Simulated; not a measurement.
# Na2, r2SCAN: a self-consistent calculation at fixed positions

Program: an electronic-structure code (development build), plane waves with its own PAW datasets. The system is an isolated atom, molecule or cluster in a periodic box.

## Input

Lengths are in Å, energies in eV and positions fractional. Keys for the starting density, mixing and convergence are left out.

```yaml
crystal:
  lattice:
    - [10.391666, 0.0, 0.0]
    - [0.0, 12.496952, 0.0]
    - [0.0, 0.0, 15.630595]
  atoms:
    - { symbol: Na, position: [0.634198, 0.279957, 0.132328] }
    - { symbol: Na, position: [0.676678, 0.103238, 0.898592] }
kpoints:
  mp_grid: { grid: [1, 1, 1], shift: [0.0, 0.0, 0.0] }
magnetization:
  spin_polarized: false
scf:
  occupations: { method: cold, width: 0.2099 }
  lower_state_search: "off"
hamiltonian:
  pseudopotentials: { kind: paw }
  xc: r2scan
basis:
  ecutwfc: 500
```

## Result

- Free energy: -2975.3288 eV per cell, -1487.6644 eV per atom (its zero depends on the PAW datasets)
- Energy extrapolated to zero smearing: -2975.3288 eV per cell
- Valence electrons: 18
- k-points at the start of the run: 1
- Spin: not polarised

Electrons near each atom are the smooth valence density's integral over a sphere (radii in Å: Na 1.40). The spheres may overlap, only waves up to 11 Å⁻¹ are summed, and the values aren't ionic charges.

| Atom | Electrons |
|---|---|
| Na 1 | 8.13 |
| Na 2 | 8.13 |

Long-wave Fourier components of the smooth valence density, as its integral over the cell times exp(-iG·r), in electrons:

| h k l | d, Å | Re | Im |
|---|---|---|---|
| 0 0 1 | 15.631 | 13.2 | -1.28 |
| 0 1 0 | 12.497 | 5.33 | -13.9 |
| 1 0 0 | 10.392 | -9.51 | 14.1 |
| 0 1 1 | 9.761 | 1.36 | -4.90 |
| 0 1 -1 | 9.761 | 7.52 | -15.0 |
| 1 0 1 | 8.654 | -6.66 | 12.3 |
| 1 0 -1 | 8.654 | -7.04 | 8.51 |
| 1 1 0 | 7.990 | 8.74 | 12.5 |
| 1 -1 0 | 7.990 | -12.6 | -2.92 |
| 0 0 2 | 7.815 | 2.01 | -0.40 |
| 1 1 1 | 7.114 | 4.43 | 5.19 |
| 1 1 -1 | 7.114 | 7.67 | 13.6 |
| 1 -1 1 | 7.114 | -16.3 | -2.13 |
| 1 -1 -1 | 7.114 | -2.57 | -0.86 |

This state isn't known to be the ground state.
